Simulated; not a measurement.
# NMgLi, a composed functional: a self-consistent calculation at fixed positions

Program: an electronic-structure code (development build), plane waves with its own PAW datasets. The cell is a known structure type with other elements put in, then strained and with its atoms displaced. It was generated, and needn't be a real material.

## Input

Lengths are in Å, energies in eV and positions fractional. Keys for the starting density, mixing and convergence are left out.

```yaml
crystal:
  lattice:
    - [-0.017016, 2.536909, 2.563121]
    - [2.511725, -0.022287, 2.568393]
    - [2.419054, 2.44951, 0.070383]
  atoms:
    - { symbol: "N", position: [0.016918, 0.988817, 0.979813] }
    - { symbol: Mg, position: [0.779181, 0.729495, 0.734351] }
    - { symbol: Li, position: [0.195306, 0.290669, 0.264093] }
kpoints:
  mp_grid: { grid: [6, 6, 6], shift: [0.5, 0.0, 0.0] }
magnetization:
  spin_polarized: false
scf:
  occupations: { method: fermi_dirac }
  lower_state_search: "off"
hamiltonian:
  pseudopotentials: { kind: paw }
  xc: { exchange: r2scan, correlation: pbe }
basis:
  ecutwfc: 500
```

## Result

- Free energy: -2518.6652 eV per cell, -839.5551 eV per atom (its zero depends on the PAW datasets)
- Energy extrapolated to zero smearing: -2518.6652 eV per cell
- Valence electrons: 18
- k-points at the start of the run: 108
- Spin: not polarised

Electrons near each atom are the smooth valence density's integral over a sphere (radii in Å: N 1.02, Mg 1.40, Li 1.40). The spheres may overlap, only waves up to 11 Å⁻¹ are summed, and the values aren't ionic charges.

| Atom | Electrons |
|---|---|
| N 1 | 4.90 |
| Mg 2 | 9.47 |
| Li 3 | 3.55 |

Long-wave Fourier components of the smooth valence density, as the integral over the cell of the density times exp(-iG·r), in electrons:

| h k l | d, Å | Re | Im |
|---|---|---|---|
| 0 1 0 | 2.936 | 2.20 | 5.44 |
| 1 0 0 | 2.927 | 5.46 | 4.78 |
| 1 1 1 | 2.899 | 3.83 | -4.82 |
| 0 0 1 | 2.793 | 2.51 | 5.48 |
| 1 1 0 | 2.529 | -5.30 | 0.10 |
| 1 0 1 | 2.502 | -5.24 | 0.18 |
| 0 1 1 | 2.471 | -5.11 | -0.33 |
| 2 1 1 | 1.803 | 8.26 | -0.29 |
| 1 -1 0 | 1.799 | 7.83 | -1.14 |
| 1 2 1 | 1.796 | 8.17 | 0.83 |
| 0 1 -1 | 1.755 | 8.07 | -0.14 |
| 1 0 -1 | 1.741 | 7.70 | -1.21 |
| 1 1 2 | 1.720 | 7.85 | 0.92 |
| 2 2 1 | 1.539 | 1.15 | 3.52 |

This state isn't known to be the ground state.
